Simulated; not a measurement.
# WOCl4Br, r2SCAN: a self-consistent calculation at fixed positions

Program: an electronic-structure code (development build), plane waves with its own PAW datasets. The cell is a crystal's, with a point defect. It was generated, and needn't be a real material.

## Input

Lengths are in Å, energies in eV and positions fractional. Keys for the starting density, mixing and convergence are left out.

```yaml
crystal:
  lattice:
    - [-0.070191, 0.093945, 4.376929]
    - [4.586674, -4.463896, 2.014262]
    - [4.531267, 4.338298, -2.163254]
  atoms:
    - { symbol: W, position: [0.996095, 0.992223, 0.007254] }
    - { symbol: O, position: [0.55422, 0.993959, 0.997073] }
    - { symbol: Cl, position: [0.330914, 0.802641, 0.320489] }
    - { symbol: Cl, position: [0.140976, 0.675456, 0.805048] }
    - { symbol: Cl, position: [0.824681, 0.185884, 0.677072] }
    - { symbol: Cl, position: [0.010228, 0.33517, 0.188724] }
    - { symbol: Br, position: [0.603147, 0.560825, 0.614669] }
kpoints:
  mp_grid: { grid: [5, 3, 3], shift: [0.0, 0.0, 0.5] }
magnetization:
  spin_polarized: true
  magnetic_field: 4.93
scf:
  occupations: { method: fermi_dirac }
hamiltonian:
  pseudopotentials: { kind: paw }
  xc: r2scan
basis:
  ecutwfc: 500
```

## Result

- Free energy: -18093.4599 eV per cell, -2584.7800 eV per atom (its zero depends on the PAW datasets)
- Energy extrapolated to zero smearing: -18093.3974 eV per cell
- Valence electrons: 55
- k-points at the start of the run: 23
- Spin: collinear
- Total spin moment of the cell: about 0.6 μB

Electrons near each atom are the smooth valence density's integral over a sphere (radii in Å: W 1.40, O 0.95, Cl 1.28, Br 1.40). The spheres may overlap, only waves up to 11 Å⁻¹ are summed, and the values aren't ionic charges. The spin moments are the program's own, from other spheres that don't overlap.

| Atom | Electrons | Spin moment, μB |
|---|---|---|
| W 1 | 12.21 | -0.13 |
| O 2 | 5.57 | 0.05 |
| Cl 3 | 6.28 | 0.04 |
| Cl 4 | 6.20 | 0.14 |
| Cl 5 | 6.20 | 0.10 |
| Cl 6 | 6.14 | 0.00 |
| Br 7 | 6.05 | 0.34 |

Long-wave Fourier components of the smooth valence density, as its integral over the cell times exp(-iG·r), in electrons:

| h k l | d, Å | Re | Im |
|---|---|---|---|
| 0 1 0 | 6.449 | 10.5 | 3.15 |
| 0 0 1 | 6.279 | 12.1 | 3.21 |
| 0 1 1 | 4.556 | 14.0 | -3.28 |
| 0 1 -1 | 4.444 | 15.8 | 1.84 |
| 1 0 0 | 3.992 | 8.62 | 0.57 |
| 1 0 -1 | 3.991 | 15.6 | -1.04 |
| 1 1 0 | 3.894 | 13.1 | -4.56 |
| 1 1 -1 | 3.858 | 6.98 | 0.02 |
| 0 2 0 | 3.225 | 4.72 | -1.17 |
| 0 0 2 | 3.139 | 2.25 | -3.74 |
| 1 -1 -1 | 3.065 | -0.57 | 0.86 |
| 1 -1 0 | 3.048 | -4.82 | 6.41 |
| 1 0 1 | 2.969 | 2.30 | -0.60 |
| 1 0 -2 | 2.968 | -9.08 | 6.24 |

This state isn't known to be the ground state.
